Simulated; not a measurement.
# Ni2P4, LDA: a self-consistent calculation at fixed positions

Program: an electronic-structure code (development build), plane waves with its own PAW datasets. The cell matches entry 1526196 of the Crystallography Open Database, at 1.024 times its volume per atom.

## Input

Lengths are in Å, energies in eV and positions fractional. Keys for the starting density, mixing and convergence are left out.

```yaml
crystal:
  lattice:
    - [3.201162, 2.8243, 0.0]
    - [3.201162, -2.8243, 0.0]
    - [2.80016, 0.0, -4.925174]
  atoms:
    - { symbol: Ni, position: [0.5, 0.0, 0.0] }
    - { symbol: Ni, position: [0.0, 0.5, 0.5] }
    - { symbol: P, position: [0.3148, 0.0842, 0.6639] }
    - { symbol: P, position: [0.9158, 0.6852, 0.8361] }
    - { symbol: P, position: [0.6852, 0.9158, 0.3361] }
    - { symbol: P, position: [0.0842, 0.3148, 0.1639] }
kpoints:
  mp_grid: { grid: [5, 5, 4], shift: [0.0, 0.0, 0.0] }
magnetization:
  spin_polarized: false
scf:
  occupations: { method: fermi_dirac }
  lower_state_search: "off"
hamiltonian:
  pseudopotentials: { kind: paw }
  xc: lda
basis:
  ecutwfc: 420
```

## Result

- Free energy: -14453.1557 eV per cell, -2408.8593 eV per atom (its zero depends on the PAW datasets)
- Energy extrapolated to zero smearing: -14453.1508 eV per cell
- Valence electrons: 56
- k-points at the start of the run: 33
- Spin: not polarised

Electrons near each atom are the smooth valence density's integral over a sphere (radii in Å: Ni 1.38, P 1.39). The spheres may overlap, only waves up to 11 Å⁻¹ are summed, and the values aren't ionic charges.

| Atom | Electrons |
|---|---|
| Ni 1 | 18.13 |
| Ni 2 | 18.13 |
| P 3 | 4.90 |
| P 4 | 4.90 |
| P 5 | 4.90 |
| P 6 | 4.90 |

Long-wave Fourier components of the smooth valence density, as its integral over the cell times exp(-iG·r), in electrons:

| h k l | d, Å | Re | Im |
|---|---|---|---|
| 0 1 0 | 3.965 | 2.54 | 0.00 |
| 1 0 0 | 3.965 | 2.54 | 0.00 |
| 0 1 1 | 3.813 | 24.8 | 0.00 |
| 1 0 1 | 3.813 | -24.8 | 0.00 |
| 1 -1 0 | 2.824 | -25.7 | 0.00 |
| 1 1 0 | 2.783 | -31.0 | 0.00 |
| 0 1 -1 | 2.664 | 24.9 | 0.00 |
| 1 0 -1 | 2.664 | -24.9 | 0.00 |
| 1 1 2 | 2.584 | -25.9 | 0.00 |
| 0 1 2 | 2.529 | -3.25 | 0.00 |
| 1 0 2 | 2.529 | -3.25 | 0.00 |
| 0 0 2 | 2.463 | 22.4 | 0.00 |
| 1 -1 1 | 2.450 | 3.37 | 0.00 |
| 1 -1 -1 | 2.450 | -3.37 | 0.00 |

This state isn't known to be the ground state.
